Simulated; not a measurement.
# Ge2BLi4, PBE: a self-consistent calculation at fixed positions

Program: an electronic-structure code (development build), plane waves with its own PAW datasets. The cell is strained, with displaced atoms. It was generated, and needn't be a real material.

## Input

Lengths are in Å, energies in eV and positions fractional. Keys for the starting density, mixing and convergence are left out.

```yaml
crystal:
  lattice:
    - [4.297206, -0.003816, -0.016913]
    - [-2.151908, 3.742486, 0.022497]
    - [-2.172859, 1.270965, 5.958443]
  atoms:
    - { symbol: Ge, position: [0.392525, 0.588618, 0.229644] }
    - { symbol: Ge, position: [0.2582, 0.730858, 0.802227] }
    - { symbol: B, position: [0.120911, 0.869772, 0.379607] }
    - { symbol: Li, position: [0.844169, 0.166183, 0.49855] }
    - { symbol: Li, position: [0.687208, 0.293923, 0.08837] }
    - { symbol: Li, position: [0.019774, 0.010968, 0.005995] }
    - { symbol: Li, position: [0.550395, 0.469104, 0.617279] }
kpoints:
  mp_grid: { grid: [5, 5, 3], shift: [0.0, 0.5, 0.0] }
magnetization:
  spin_polarized: false
scf:
  occupations: { method: fermi_dirac }
  lower_state_search: "off"
hamiltonian:
  pseudopotentials: { kind: paw }
  xc: pbe
basis:
  ecutwfc: 420
```

## Result

- Free energy: -9563.7056 eV per cell, -1366.2437 eV per atom (its zero depends on the PAW datasets)
- Energy extrapolated to zero smearing: -9563.6653 eV per cell
- Valence electrons: 43
- k-points at the start of the run: 38
- Spin: not polarised

Electrons near each atom are the smooth valence density's integral over a sphere (radii in Å: Ge 1.40, B 1.15, Li 1.40). The spheres may overlap, only waves up to 11 Å⁻¹ are summed, and the values aren't ionic charges.

| Atom | Electrons |
|---|---|
| Ge 1 | 12.99 |
| Ge 2 | 12.95 |
| B 3 | 2.31 |
| Li 4 | 2.78 |
| Li 5 | 2.90 |
| Li 6 | 2.96 |
| Li 7 | 2.98 |

Long-wave Fourier components of the smooth valence density, as its integral over the cell times exp(-iG·r), in electrons:

| h k l | d, Å | Re | Im |
|---|---|---|---|
| 0 0 1 | 5.945 | 4.15 | -1.91 |
| 1 -1 -1 | 3.658 | -9.78 | 12.4 |
| 0 1 0 | 3.655 | -8.66 | 13.3 |
| 1 0 0 | 3.643 | -7.16 | -14.6 |
| 0 1 1 | 3.459 | -4.61 | 9.09 |
| 1 0 -1 | 3.440 | -3.58 | -9.92 |
| 1 -1 0 | 3.428 | -5.45 | 9.38 |
| 0 0 2 | 2.973 | -12.2 | 1.24 |
| 1 -1 -2 | 2.875 | 4.31 | -2.07 |
| 0 1 -1 | 2.855 | 3.79 | -2.04 |
| 1 0 1 | 2.854 | 2.73 | 1.43 |
| 0 1 2 | 2.591 | 3.66 | -9.87 |
| 1 0 -2 | 2.580 | 2.71 | 9.94 |
| 1 -1 1 | 2.564 | 3.95 | -9.06 |

This state isn't known to be the ground state.
